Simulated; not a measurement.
# LuCaPt3, r2SCAN: a self-consistent calculation at fixed positions

Program: an electronic-structure code (development build), plane waves with its own PAW datasets. The cell is a known structure type with other elements put in, at an estimated volume. It was generated, and needn't be a real material.

## Input

Lengths are in Å, energies in eV and positions fractional. Keys for the starting density, mixing and convergence are left out.

```yaml
crystal:
  lattice:
    - [4.723784, 0.0, 0.0]
    - [0.0, 4.723784, 0.0]
    - [0.0, 0.0, 4.723784]
  atoms:
    - { symbol: Lu, position: [0.0, 0.0, 0.0] }
    - { symbol: Ca, position: [0.5, 0.5, 0.5] }
    - { symbol: Pt, position: [0.0, 0.5, 0.5] }
    - { symbol: Pt, position: [0.5, 0.0, 0.5] }
    - { symbol: Pt, position: [0.5, 0.5, 0.0] }
kpoints:
  mp_grid: { grid: [4, 4, 4], shift: [0.5, 0.5, 0.5] }
magnetization:
  spin_polarized: false
scf:
  occupations: { method: fermi_dirac }
  lower_state_search: "off"
hamiltonian:
  pseudopotentials: { kind: paw }
  xc: r2scan
basis:
  ecutwfc: 500
```

## Result

- Free energy: -54173.4760 eV per cell, -10834.6952 eV per atom (its zero depends on the PAW datasets)
- Energy extrapolated to zero smearing: -54173.4217 eV per cell
- Valence electrons: 89
- k-points at the start of the run: 4
- Spin: not polarised

Electrons near each atom are the smooth valence density's integral over a sphere (radii in Å: Lu 1.40, Ca 1.40, Pt 1.40). The spheres may overlap, only waves up to 11 Å⁻¹ are summed, and the values aren't ionic charges.

| Atom | Electrons |
|---|---|
| Lu 1 | 22.50 |
| Ca 2 | 10.06 |
| Pt 3 | 17.03 |
| Pt 4 | 17.03 |
| Pt 5 | 17.03 |

Long-wave Fourier components of the smooth valence density, as its integral over the cell times exp(-iG·r), in electrons:

| h k l | d, Å | Re | Im |
|---|---|---|---|
| 0 0 1 | 4.724 | -1.55 | 0.00 |
| 0 1 0 | 4.724 | -1.55 | 0.00 |
| 1 0 0 | 4.724 | -1.55 | 0.00 |
| 0 1 1 | 3.340 | 12.3 | 0.00 |
| 0 1 -1 | 3.340 | 12.3 | 0.00 |
| 1 0 1 | 3.340 | 12.3 | 0.00 |
| 1 0 -1 | 3.340 | 12.3 | 0.00 |
| 1 1 0 | 3.340 | 12.3 | 0.00 |
| 1 -1 0 | 3.340 | 12.3 | 0.00 |
| 1 1 1 | 2.727 | 40.6 | 0.00 |
| 1 1 -1 | 2.727 | 40.6 | 0.00 |
| 1 -1 1 | 2.727 | 40.6 | 0.00 |
| 1 -1 -1 | 2.727 | 40.6 | 0.00 |
| 0 0 2 | 2.362 | 44.0 | 0.00 |

This state isn't known to be the ground state.
